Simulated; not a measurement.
# SiCaO4Li2, a composed functional: a self-consistent calculation at fixed positions

Program: an electronic-structure code (development build), plane waves with its own PAW datasets. The cell is strained, with displaced atoms. It was generated, and needn't be a real material.

## Input

Lengths are in Å, energies in eV and positions fractional. Keys for the starting density, mixing and convergence are left out.

```yaml
crystal:
  lattice:
    - [-2.504337, 2.480323, 3.233261]
    - [2.489914, -2.499504, 3.236963]
    - [2.522431, 2.517598, -3.248187]
  atoms:
    - { symbol: Si, position: [0.992233, 0.009288, 0.982983] }
    - { symbol: Ca, position: [0.49135, 0.482942, 0.004677] }
    - { symbol: O, position: [0.318524, 0.339284, 0.367502] }
    - { symbol: O, position: [0.664212, 0.064975, 0.985915] }
    - { symbol: O, position: [0.950018, 0.942229, 0.636516] }
    - { symbol: O, position: [0.055207, 0.69057, 0.016058] }
    - { symbol: Li, position: [0.752288, 0.244215, 0.49749] }
    - { symbol: Li, position: [0.231638, 0.722536, 0.45889] }
kpoints:
  mp_grid: { grid: [3, 3, 3], shift: [0, 0, 0] }
magnetization:
  spin_polarized: false
scf:
  occupations: { method: fermi_dirac, width: 0.149 }
hamiltonian:
  pseudopotentials: { kind: paw }
  xc: { exchange: pbesol, correlation: pbesol, exx: { coeff: 0.381 } }
basis:
  ecutwfc: 420
```

## Result

The hybrid ran on the mesh above. Its free energy and density were then corrected to a 5×5×5 mesh, by adding the change that a PBEsol run showed between the two meshes.

- Free energy: -5108.4461 eV per cell, -638.5558 eV per atom (its zero depends on the PAW datasets)
- Valence electrons: 44
- k-points at the start of the run: 14
- Spin: not polarised

Electrons near each atom are the smooth valence density's integral over a sphere (radii in Å: Si 1.40, Ca 1.40, O 0.95, Li 1.40). The spheres may overlap, only waves up to 11 Å⁻¹ are summed, and the values aren't ionic charges.

| Atom | Electrons |
|---|---|
| Si 1 | 8.33 |
| Ca 2 | 8.50 |
| O 3 | 5.91 |
| O 4 | 5.91 |
| O 5 | 6.03 |
| O 6 | 5.89 |
| Li 7 | 3.44 |
| Li 8 | 4.14 |

Long-wave Fourier components of the smooth valence density, as the integral over the cell of the density times exp(-iG·r), in electrons:

| h k l | d, Å | Re | Im |
|---|---|---|---|
| 1 0 -1 | 3.971 | 0.97 | -0.47 |
| 0 1 -1 | 3.967 | 0.30 | -3.08 |
| 0 1 0 | 3.954 | -0.36 | -0.61 |
| 1 0 0 | 3.944 | 0.22 | -0.74 |
| 0 0 1 | 3.552 | 7.10 | -0.58 |
| 1 -1 0 | 3.526 | 6.22 | -0.42 |
| 1 1 -1 | 3.235 | 0.80 | 1.04 |
| 1 -1 -1 | 2.506 | -2.64 | -1.75 |
| 1 -1 1 | 2.499 | -2.56 | -0.80 |
| 1 1 -2 | 2.401 | 8.02 | 12.5 |
| 0 2 -1 | 2.385 | 6.55 | -12.1 |
| 1 1 0 | 2.383 | 8.49 | 14.5 |
| 2 0 -1 | 2.383 | 8.50 | -12.5 |
| 1 0 -2 | 2.127 | -6.62 | 6.98 |

This state isn't known to be the ground state.
